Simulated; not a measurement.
# Cu2Ga2S4, r2SCAN: a self-consistent calculation at fixed positions

Program: an electronic-structure code (development build), plane waves with its own PAW datasets. The cell is a slab in vacuum. It was generated, and needn't be a real material.

## Input

Lengths are in Å, energies in eV and positions fractional. Keys for the starting density, mixing and convergence are left out.

```yaml
crystal:
  lattice:
    - [5.495563, 0.0, 0.0]
    - [-0.081832, 5.522993, 0.0]
    - [0.0, 0.0, 14.078648]
  atoms:
    - { symbol: Cu, position: [0.206334, 0.162119, 0.152053] }
    - { symbol: Cu, position: [0.187556, 0.675405, 0.325445] }
    - { symbol: Ga, position: [0.666076, 0.656232, 0.14183] }
    - { symbol: Ga, position: [0.658321, 0.15958, 0.34136] }
    - { symbol: S, position: [0.380008, 0.42759, 0.044486] }
    - { symbol: S, position: [0.886139, 0.397312, 0.239218] }
    - { symbol: S, position: [0.927406, 0.950314, 0.041684] }
    - { symbol: S, position: [0.426145, 0.916526, 0.234201] }
kpoints:
  mp_grid: { grid: [4, 3, 1], shift: [0.5, 0.0, 0.0] }
magnetization:
  spin_polarized: false
scf:
  occupations: { method: fermi_dirac, width: 0.1368 }
  lower_state_search: "off"
hamiltonian:
  pseudopotentials: { kind: paw }
  xc: r2scan
basis:
  ecutwfc: 500
```

## Result

- Free energy: -24465.0733 eV per cell, -3058.1342 eV per atom (its zero depends on the PAW datasets)
- Energy extrapolated to zero smearing: -24464.8806 eV per cell
- Valence electrons: 88
- k-points at the start of the run: 6
- Spin: not polarised

Electrons near each atom are the smooth valence density's integral over a sphere (radii in Å: Cu 1.40, Ga 1.40, S 1.32). The spheres may overlap, only waves up to 11 Å⁻¹ are summed, and the values aren't ionic charges.

| Atom | Electrons |
|---|---|
| Cu 1 | 18.59 |
| Cu 2 | 18.20 |
| Ga 3 | 11.95 |
| Ga 4 | 11.86 |
| S 5 | 5.09 |
| S 6 | 5.37 |
| S 7 | 5.00 |
| S 8 | 5.50 |

Long-wave Fourier components of the smooth valence density, as its integral over the cell times exp(-iG·r), in electrons:

| h k l | d, Å | Re | Im |
|---|---|---|---|
| 0 0 1 | 14.079 | 15.6 | -66.9 |
| 0 0 2 | 7.039 | -25.1 | -10.2 |
| 0 1 0 | 5.523 | 1.70 | -0.60 |
| 1 0 0 | 5.495 | -0.47 | -13.5 |
| 0 1 1 | 5.141 | 2.24 | -5.88 |
| 0 1 -1 | 5.141 | 1.59 | -3.94 |
| 1 0 1 | 5.119 | -11.5 | -2.17 |
| 1 0 -1 | 5.119 | 11.7 | -2.81 |
| 0 0 3 | 4.693 | 5.27 | -6.45 |
| 0 1 2 | 4.345 | -8.23 | -5.67 |
| 0 1 -2 | 4.345 | 9.15 | 1.31 |
| 1 0 2 | 4.332 | -3.07 | 7.88 |
| 1 0 -2 | 4.332 | 1.84 | 6.26 |
| 1 -1 0 | 3.925 | -1.08 | -2.34 |

This state isn't known to be the ground state.
